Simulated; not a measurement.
# K2F6RhNa, PBE: a self-consistent calculation at fixed positions

Program: an electronic-structure code (development build), plane waves with its own PAW datasets. The cell is a known structure type with other elements put in, then strained and with its atoms displaced. It was generated, and needn't be a real material.

## Input

Lengths are in Å, energies in eV and positions fractional. Keys for the starting density, mixing and convergence are left out.

```yaml
crystal:
  lattice:
    - [0.030329, 4.122147, 4.041121]
    - [4.17371, -0.021051, 4.092502]
    - [4.131261, 4.131079, 0.021398]
  atoms:
    - { symbol: K, position: [0.268509, 0.238543, 0.261886] }
    - { symbol: K, position: [0.736121, 0.746708, 0.75292] }
    - { symbol: F, position: [0.76541, 0.231817, 0.228724] }
    - { symbol: F, position: [0.249576, 0.749402, 0.236025] }
    - { symbol: F, position: [0.245134, 0.782941, 0.737807] }
    - { symbol: F, position: [0.759235, 0.241215, 0.774568] }
    - { symbol: F, position: [0.22879, 0.257812, 0.754875] }
    - { symbol: F, position: [0.76882, 0.752992, 0.248699] }
    - { symbol: Rh, position: [0.01904, 0.985293, 0.99311] }
    - { symbol: Na, position: [0.491672, 0.491994, 0.520813] }
kpoints:
  mp_grid: { grid: [4, 4, 4], shift: [0.0, 0.5, 0.0] }
magnetization:
  spin_polarized: false
scf:
  occupations: { method: fermi_dirac }
  lower_state_search: "off"
hamiltonian:
  pseudopotentials: { kind: paw }
  xc: pbe
basis:
  ecutwfc: 420
```

## Result

- Free energy: -15821.7375 eV per cell, -1582.1737 eV per atom (its zero depends on the PAW datasets)
- Energy extrapolated to zero smearing: -15821.7375 eV per cell
- Valence electrons: 86
- k-points at the start of the run: 32
- Spin: not polarised

Electrons near each atom are the smooth valence density's integral over a sphere (radii in Å: K 1.40, F 0.96, Rh 1.40, Na 1.40). The spheres may overlap, only waves up to 11 Å⁻¹ are summed, and the values aren't ionic charges.

| Atom | Electrons |
|---|---|
| K 1 | 7.83 |
| K 2 | 7.83 |
| F 3 | 6.71 |
| F 4 | 6.73 |
| F 5 | 6.76 |
| F 6 | 6.72 |
| F 7 | 6.74 |
| F 8 | 6.73 |
| Rh 9 | 16.88 |
| Na 10 | 8.77 |

Long-wave Fourier components of the smooth valence density, as its integral over the cell times exp(-iG·r), in electrons:

| h k l | d, Å | Re | Im |
|---|---|---|---|
| 0 1 0 | 4.790 | 8.47 | 0.79 |
| 1 1 1 | 4.757 | 11.8 | 0.34 |
| 0 0 1 | 4.724 | 7.76 | 1.57 |
| 1 0 0 | 4.710 | 7.27 | -2.00 |
| 1 0 1 | 4.137 | 20.2 | 0.81 |
| 0 1 1 | 4.137 | 20.1 | -0.18 |
| 1 1 0 | 4.056 | 19.9 | -0.63 |
| 1 -1 0 | 2.929 | 15.8 | -1.85 |
| 1 2 1 | 2.922 | 16.2 | 2.56 |
| 1 1 2 | 2.921 | 16.2 | -2.28 |
| 0 1 -1 | 2.907 | 15.6 | 0.57 |
| 2 1 1 | 2.886 | 15.8 | -0.31 |
| 1 0 -1 | 2.871 | 15.6 | 1.19 |
| 0 2 1 | 2.506 | -2.16 | 2.18 |

This state isn't known to be the ground state.
